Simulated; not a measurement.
# AuBr, HSE06: a self-consistent calculation at fixed positions

Program: an electronic-structure code (development build), plane waves with its own PAW datasets. The cell is a known structure type with other elements put in, at an estimated volume. It was generated, and needn't be a real material.

## Input

Lengths are in Å, energies in eV and positions fractional. Keys for the starting density, mixing and convergence are left out.

```yaml
crystal:
  lattice:
    - [0.0, 3.041467, 3.041467]
    - [3.041467, 0.0, 3.041467]
    - [3.041467, 3.041467, 0.0]
  atoms:
    - { symbol: Au, position: [0.0, 0.0, 0.0] }
    - { symbol: Br, position: [0.25, 0.25, 0.25] }
kpoints:
  mp_grid: { grid: [3, 3, 3], shift: [0, 0, 0] }
magnetization:
  spin_polarized: false
scf:
  occupations: { method: fermi_dirac }
hamiltonian:
  pseudopotentials: { kind: paw }
  xc: hse06
basis:
  ecutwfc: 420
```

## Result

The hybrid ran on the mesh above. Its free energy and density were then corrected to a 5×5×5 mesh, by adding the change that a PBE run showed between the two meshes.

- Free energy: -15937.0577 eV per cell, -7968.5289 eV per atom (its zero depends on the PAW datasets)
- Valence electrons: 26
- k-points at the start of the run: 4
- Spin: not polarised

Electrons near each atom are the smooth valence density's integral over a sphere (radii in Å: Au 1.40, Br 1.40). The spheres may overlap, only waves up to 11 Å⁻¹ are summed, and the values aren't ionic charges.

| Atom | Electrons |
|---|---|
| Au 1 | 17.79 |
| Br 2 | 6.19 |

Long-wave Fourier components of the smooth valence density, as the integral over the cell of the density times exp(-iG·r), in electrons:

| h k l | d, Å | Re | Im |
|---|---|---|---|
| 0 0 1 | 3.512 | 13.3 | -3.60 |
| 0 1 0 | 3.512 | 13.3 | -3.60 |
| 1 0 0 | 3.512 | 13.3 | -3.60 |
| 1 1 1 | 3.512 | 13.3 | 3.60 |
| 0 1 1 | 3.042 | 9.03 | 0.00 |
| 1 0 1 | 3.042 | 9.03 | 0.00 |
| 1 1 0 | 3.042 | 9.03 | 0.00 |
| 0 1 -1 | 2.151 | 9.11 | 0.00 |
| 1 0 -1 | 2.151 | 9.11 | 0.00 |
| 1 1 2 | 2.151 | 9.11 | 0.00 |
| 1 2 1 | 2.151 | 9.11 | 0.00 |
| 1 -1 0 | 2.151 | 9.11 | 0.00 |
| 2 1 1 | 2.151 | 9.11 | 0.00 |
| 0 1 2 | 1.834 | 6.10 | 0.40 |

This state isn't known to be the ground state.
